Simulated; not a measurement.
# Se4Ag2Cu2, revPBE: a self-consistent calculation at fixed positions

Program: an electronic-structure code (development build), plane waves with its own PAW datasets. The cell is a known structure type with other elements put in, at an estimated volume. It was generated, and needn't be a real material.

## Input

Lengths are in Å, energies in eV and positions fractional. Keys for the starting density, mixing and convergence are left out.

```yaml
crystal:
  lattice:
    - [0.0, 5.65487607, 0.0]
    - [5.65487607, 0.0, 0.0]
    - [2.82743803, 2.82743803, -5.62342769]
  atoms:
    - { symbol: Se, position: [0.375, 0.355, 0.75] }
    - { symbol: Se, position: [0.645, 0.125, 0.25] }
    - { symbol: Se, position: [0.875, 0.895, 0.75] }
    - { symbol: Se, position: [0.105, 0.625, 0.25] }
    - { symbol: Ag, position: [0.5, 0.5, 0.0] }
    - { symbol: Ag, position: [0.25, 0.75, 0.5] }
    - { symbol: Cu, position: [0.0, 0.0, 0.0] }
    - { symbol: Cu, position: [0.75, 0.25, 0.5] }
kpoints:
  mp_grid: { grid: [4, 4, 3], shift: [0.0, 0.0, 0.5] }
magnetization:
  spin_polarized: false
scf:
  occupations: { method: fermi_dirac, width: 0.0832 }
  lower_state_search: "off"
hamiltonian:
  pseudopotentials: { kind: paw }
  xc: revpbe
basis:
  ecutwfc: 420
```

## Result

- Free energy: -50343.8711 eV per cell, -6292.9839 eV per atom (its zero depends on the PAW datasets)
- Energy extrapolated to zero smearing: -50343.7887 eV per cell
- Valence electrons: 140
- k-points at the start of the run: 17
- Spin: not polarised

Electrons near each atom are the smooth valence density's integral over a sphere (radii in Å: Se 1.40, Ag 1.40, Cu 1.40). The spheres may overlap, only waves up to 11 Å⁻¹ are summed, and the values aren't ionic charges.

| Atom | Electrons |
|---|---|
| Se 1 | 15.10 |
| Se 2 | 15.10 |
| Se 3 | 15.10 |
| Se 4 | 15.10 |
| Ag 5 | 18.15 |
| Ag 6 | 18.15 |
| Cu 7 | 18.63 |
| Cu 8 | 18.63 |

Long-wave Fourier components of the smooth valence density, as its integral over the cell times exp(-iG·r), in electrons:

| h k l | d, Å | Re | Im |
|---|---|---|---|
| 0 1 0 | 5.052 | 3.30 | -3.30 |
| 0 1 1 | 5.052 | 3.30 | 3.30 |
| 1 0 0 | 5.052 | 3.30 | 3.30 |
| 1 0 1 | 5.052 | 3.30 | -3.30 |
| 1 1 2 | 3.259 | 56.6 | -45.3 |
| 1 1 0 | 3.259 | 56.7 | 45.3 |
| 1 -1 1 | 3.259 | 56.7 | 45.3 |
| 1 -1 -1 | 3.259 | 56.7 | -45.3 |
| 0 1 2 | 3.125 | -0.17 | 0.17 |
| 1 0 2 | 3.125 | -0.17 | -0.17 |
| 0 1 -1 | 3.125 | -0.17 | -0.17 |
| 1 0 -1 | 3.125 | -0.17 | 0.17 |
| 0 2 1 | 2.827 | 11.3 | 0.00 |
| 2 0 1 | 2.827 | 11.3 | 0.00 |

This state isn't known to be the ground state.
